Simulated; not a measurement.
# Ta2S6Fe2, PBE: a self-consistent calculation at fixed positions

Program: an electronic-structure code (development build), plane waves with its own PAW datasets. The cell is a known structure type with other elements put in, at an estimated volume. It was generated, and needn't be a real material.

## Input

Lengths are in Å, energies in eV and positions fractional. Keys for the starting density, mixing and convergence are left out.

```yaml
crystal:
  lattice:
    - [6.623868, 0.0, 0.0]
    - [0.0, 3.241734, 0.0]
    - [-2.925081, 0.0, 8.418616]
  atoms:
    - { symbol: Ta, position: [0.3339, 0.3443, 0.30055] }
    - { symbol: Ta, position: [0.6661, 0.8443, 0.69945] }
    - { symbol: S, position: [0.9392, 0.362, 0.1864] }
    - { symbol: S, position: [0.0608, 0.862, 0.8136] }
    - { symbol: S, position: [0.4835, 0.863, 0.1588] }
    - { symbol: S, position: [0.5165, 0.363, 0.8412] }
    - { symbol: S, position: [0.7177, 0.367, 0.497] }
    - { symbol: S, position: [0.2823, 0.867, 0.503] }
    - { symbol: Fe, position: [0.1151, 0.863, 0.0891] }
    - { symbol: Fe, position: [0.8849, 0.363, 0.9109] }
kpoints:
  mp_grid: { grid: [3, 6, 2], shift: [0.0, 0.5, 0.0] }
magnetization:
  spin_polarized: false
scf:
  occupations: { method: fermi_dirac, width: 0.0909 }
  lower_state_search: "off"
hamiltonian:
  pseudopotentials: { kind: paw }
  xc: pbe
basis:
  ecutwfc: 420
```

## Result

- Free energy: -34244.4749 eV per cell, -3424.4475 eV per atom (its zero depends on the PAW datasets)
- Energy extrapolated to zero smearing: -34244.3814 eV per cell
- Valence electrons: 94
- k-points at the start of the run: 12
- Spin: not polarised

Electrons near each atom are the smooth valence density's integral over a sphere (radii in Å: Ta 1.40, S 1.32, Fe 1.40). The spheres may overlap, only waves up to 11 Å⁻¹ are summed, and the values aren't ionic charges.

| Atom | Electrons |
|---|---|
| Ta 1 | 11.40 |
| Ta 2 | 11.40 |
| S 3 | 5.39 |
| S 4 | 5.39 |
| S 5 | 5.42 |
| S 6 | 5.42 |
| S 7 | 5.40 |
| S 8 | 5.40 |
| Fe 9 | 16.29 |
| Fe 10 | 16.29 |

Long-wave Fourier components of the smooth valence density, as its integral over the cell times exp(-iG·r), in electrons:

| h k l | d, Å | Re | Im |
|---|---|---|---|
| 0 0 1 | 8.419 | 17.6 | 0.00 |
| 1 0 0 | 6.257 | 8.33 | 0.00 |
| 1 0 -1 | 6.064 | 47.2 | 0.00 |
| 1 0 1 | 4.380 | -2.26 | 0.00 |
| 0 0 2 | 4.209 | -3.42 | 0.00 |
| 1 0 -2 | 4.186 | 18.3 | 0.00 |
| 2 0 -1 | 3.308 | 11.2 | 0.00 |
| 2 0 0 | 3.128 | 0.44 | 0.00 |
| 1 0 2 | 3.058 | 4.33 | 0.00 |
| 2 0 -2 | 3.032 | 20.6 | 0.00 |
| 0 1 1 | 3.025 | -1.50 | -0.73 |
| 0 1 -1 | 3.025 | 1.50 | 0.73 |
| 1 0 -3 | 2.947 | 3.40 | 0.00 |
| 1 1 0 | 2.878 | 7.62 | -8.38 |

This state isn't known to be the ground state.
